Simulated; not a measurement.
# Pb4Mg4Ba2, a composed functional: a self-consistent calculation at fixed positions

Program: an electronic-structure code (development build), plane waves with its own PAW datasets. The cell is strained, with displaced atoms. It was generated, and needn't be a real material.

## Input

Lengths are in Å, energies in eV and positions fractional. Keys for the starting density, mixing and convergence are left out.

```yaml
crystal:
  lattice:
    - [5.080591, 0.060701, 0.02435]
    - [0.060701, 5.201077, -0.06745]
    - [0.058976, -0.163365, 12.532063]
  atoms:
    - { symbol: Pb, position: [0.000389, 0.481557, 0.863206] }
    - { symbol: Pb, position: [0.505488, 0.013514, 0.142139] }
    - { symbol: Mg, position: [0.995448, 0.010604, 0.994691] }
    - { symbol: Mg, position: [0.487031, 0.527074, 0.010686] }
    - { symbol: Mg, position: [0.993164, 0.507417, 0.634413] }
    - { symbol: Mg, position: [0.497944, 0.989585, 0.376099] }
    - { symbol: Ba, position: [0.017276, 0.494142, 0.255304] }
    - { symbol: Ba, position: [0.502097, 0.034352, 0.749071] }
    - { symbol: Pb, position: [0.985153, 0.976784, 0.495708] }
    - { symbol: Pb, position: [0.505555, 0.488369, 0.501017] }
kpoints:
  mp_grid: { grid: [2, 2, 1], shift: [0, 0, 0] }
magnetization:
  spin_polarized: false
scf:
  occupations: { method: fermi_dirac }
hamiltonian:
  pseudopotentials: { kind: paw }
  xc: { preset: r2scan0, exx: 0.301 }
basis:
  ecutwfc: 500
```

## Result

The hybrid ran on the mesh above. Its free energy and density were then corrected to a 4×4×2 mesh, by adding the change that an r2SCAN run showed between the two meshes.

- Free energy: -67310.3777 eV per cell, -6731.0378 eV per atom (its zero depends on the PAW datasets)
- Valence electrons: 116
- k-points at the start of the run: 4
- Spin: not polarised

Electrons near each atom are the smooth valence density's integral over a sphere (radii in Å: Pb 1.40, Mg 1.40, Ba 1.40). The spheres may overlap, only waves up to 11 Å⁻¹ are summed, and the values aren't ionic charges.

| Atom | Electrons |
|---|---|
| Pb 1 | 12.16 |
| Pb 2 | 12.15 |
| Mg 3 | 8.73 |
| Mg 4 | 8.73 |
| Mg 5 | 8.84 |
| Mg 6 | 8.88 |
| Ba 7 | 7.29 |
| Ba 8 | 7.29 |
| Pb 9 | 12.08 |
| Pb 10 | 12.07 |

Long-wave Fourier components of the smooth valence density, as its integral over the cell times exp(-iG·r), in electrons:

| h k l | d, Å | Re | Im |
|---|---|---|---|
| 0 0 1 | 12.528 | -4.00 | -0.45 |
| 0 0 2 | 6.264 | 21.7 | 0.51 |
| 0 1 0 | 5.199 | -0.06 | -1.29 |
| 1 0 0 | 5.079 | -0.07 | 0.99 |
| 0 1 -1 | 4.847 | -1.88 | 14.3 |
| 0 1 1 | 4.758 | 1.26 | -18.1 |
| 1 0 1 | 4.724 | -0.18 | 15.3 |
| 1 0 -1 | 4.691 | 1.39 | -18.8 |
| 0 0 3 | 4.176 | -8.58 | -1.78 |
| 0 1 -2 | 4.053 | 0.28 | 4.70 |
| 1 0 2 | 3.965 | 0.32 | 7.11 |
| 0 1 2 | 3.950 | 0.89 | 1.65 |
| 1 0 -2 | 3.926 | -1.01 | -4.62 |
| 1 1 0 | 3.677 | -9.33 | 2.37 |

This state isn't known to be the ground state.
